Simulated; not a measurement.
# Cs2Ti2S4, a composed functional: a self-consistent calculation at fixed positions

Program: an electronic-structure code (development build), plane waves with its own PAW datasets. The cell is a known structure type with other elements put in, at an estimated volume. It was generated, and needn't be a real material.

## Input

Lengths are in Å, energies in eV and positions fractional. Keys for the starting density, mixing and convergence are left out.

```yaml
crystal:
  lattice:
    - [4.83582146, 0.0, 0.0]
    - [0.0, 9.45683449, 0.0]
    - [0.03665482, 0.0, 4.83953547]
  atoms:
    - { symbol: Cs, position: [0.75, 0.1976, 0.25] }
    - { symbol: Cs, position: [0.25, 0.8024, 0.75] }
    - { symbol: Ti, position: [0.75, 0.5938, 0.25] }
    - { symbol: Ti, position: [0.25, 0.4062, 0.75] }
    - { symbol: S, position: [0.75, 0.849, 0.25] }
    - { symbol: S, position: [0.25, 0.151, 0.75] }
    - { symbol: S, position: [0.25, 0.5, 0.25] }
    - { symbol: S, position: [0.75, 0.5, 0.75] }
kpoints:
  mp_grid: { grid: [4, 2, 4], shift: [0.5, 0.0, 0.5] }
magnetization:
  spin_polarized: false
scf:
  occupations: { method: methfessel_paxton, width: 0.1073 }
  lower_state_search: "off"
hamiltonian:
  pseudopotentials: { kind: paw }
  xc:
    exchange: { pbe: { weight: 1.0, kappa: 0.78, mu: 0.2419 } }
    correlation: lyp
basis:
  ecutwfc: 420
```

## Result

- Free energy: -20025.4977 eV per cell, -2503.1872 eV per atom (its zero depends on the PAW datasets)
- Energy extrapolated to zero smearing: -20025.4951 eV per cell
- Valence electrons: 66
- k-points at the start of the run: 16
- Spin: not polarised

Electrons near each atom are the smooth valence density's integral over a sphere (radii in Å: Cs 1.40, Ti 1.40, S 1.32). The spheres may overlap, only waves up to 11 Å⁻¹ are summed, and the values aren't ionic charges.

| Atom | Electrons |
|---|---|
| Cs 1 | 6.72 |
| Cs 2 | 6.72 |
| Ti 3 | 10.75 |
| Ti 4 | 10.75 |
| S 5 | 5.26 |
| S 6 | 5.26 |
| S 7 | 5.43 |
| S 8 | 5.43 |

Long-wave Fourier components of the smooth valence density, as its integral over the cell times exp(-iG·r), in electrons:

| h k l | d, Å | Re | Im |
|---|---|---|---|
| 0 1 0 | 9.457 | -18.0 | 0.00 |
| 0 2 0 | 4.728 | 4.11 | 0.00 |
| 0 1 1 | 4.308 | 7.27 | 0.00 |
| 0 1 -1 | 4.308 | -7.27 | 0.00 |
| 1 1 0 | 4.306 | -7.27 | 0.00 |
| 1 -1 0 | 4.306 | 7.27 | 0.00 |
| 1 0 1 | 3.434 | 23.5 | 0.00 |
| 1 0 -1 | 3.408 | -23.4 | 0.00 |
| 0 2 1 | 3.382 | -13.1 | 0.00 |
| 0 2 -1 | 3.382 | 13.1 | 0.00 |
| 1 2 0 | 3.381 | 13.1 | 0.00 |
| 1 -2 0 | 3.381 | -13.1 | 0.00 |
| 1 1 1 | 3.228 | -0.95 | 0.00 |
| 1 -1 1 | 3.228 | -0.95 | 0.00 |

This state isn't known to be the ground state.
